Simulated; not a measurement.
# H6Rb2Be2, r2SCAN: a self-consistent calculation at fixed positions

Program: an electronic-structure code (development build), plane waves with its own PAW datasets. The cell is a known structure type with other elements put in, then strained and with its atoms displaced. It was generated, and needn't be a real material.

## Input

Lengths are in Å, energies in eV and positions fractional. Keys for the starting density, mixing and convergence are left out.

```yaml
crystal:
  lattice:
    - [5.187479, 0.004916, 0.00275]
    - [0.005725, 6.047933, -0.04277]
    - [-2.459347, -0.056104, 7.496188]
  atoms:
    - { symbol: H, position: [0.908792, 0.241197, 0.648375] }
    - { symbol: H, position: [0.094361, 0.744566, 0.355977] }
    - { symbol: Rb, position: [0.193645, 0.755597, 0.776744] }
    - { symbol: Rb, position: [0.801345, 0.256186, 0.221393] }
    - { symbol: H, position: [0.697391, 0.44598, 0.823572] }
    - { symbol: H, position: [0.295941, 0.947718, 0.17357] }
    - { symbol: H, position: [0.28, 0.563848, 0.163792] }
    - { symbol: H, position: [0.700943, 0.061609, 0.825156] }
    - { symbol: Be, position: [0.770124, 0.241617, 0.76075] }
    - { symbol: Be, position: [0.253717, 0.764191, 0.244198] }
kpoints:
  mp_grid: { grid: [4, 3, 3], shift: [0.5, 0.5, 0.0] }
magnetization:
  spin_polarized: false
scf:
  occupations: { method: fermi_dirac }
  lower_state_search: "off"
hamiltonian:
  pseudopotentials: { kind: paw }
  xc: r2scan
basis:
  ecutwfc: 500
```

## Result

- Free energy: -6839.4185 eV per cell, -683.9419 eV per atom (its zero depends on the PAW datasets)
- Energy extrapolated to zero smearing: -6839.4185 eV per cell
- Valence electrons: 28
- k-points at the start of the run: 18
- Spin: not polarised

Electrons near each atom are the smooth valence density's integral over a sphere (radii in Å: H 0.66, Rb 1.40, Be 1.31). The spheres may overlap, only waves up to 11 Å⁻¹ are summed, and the values aren't ionic charges.

| Atom | Electrons |
|---|---|
| H 1 | 0.74 |
| H 2 | 0.70 |
| Rb 3 | 7.43 |
| Rb 4 | 7.43 |
| H 5 | 0.70 |
| H 6 | 0.74 |
| H 7 | 0.71 |
| H 8 | 0.74 |
| Be 9 | 2.44 |
| Be 10 | 2.37 |

Long-wave Fourier components of the smooth valence density, as its integral over the cell times exp(-iG·r), in electrons:

| h k l | d, Å | Re | Im |
|---|---|---|---|
| 0 0 1 | 7.497 | 3.54 | 0.10 |
| 0 1 0 | 6.048 | 0.18 | 0.00 |
| 1 0 0 | 4.930 | 5.02 | -0.01 |
| 1 0 -1 | 4.874 | -5.99 | -0.16 |
| 0 1 -1 | 4.740 | 7.12 | -0.49 |
| 0 1 1 | 4.675 | -7.20 | 0.34 |
| 1 -1 0 | 3.826 | -14.3 | -0.48 |
| 1 1 0 | 3.816 | 14.2 | -0.26 |
| 1 1 -1 | 3.807 | 4.40 | -0.28 |
| 1 -1 -1 | 3.783 | -4.13 | -0.41 |
| 0 0 2 | 3.748 | -14.3 | -0.18 |
| 1 0 1 | 3.633 | 2.95 | 0.19 |
| 1 0 -2 | 3.566 | -4.23 | -0.08 |
| 0 1 -2 | 3.207 | 3.36 | -0.01 |

This state isn't known to be the ground state.
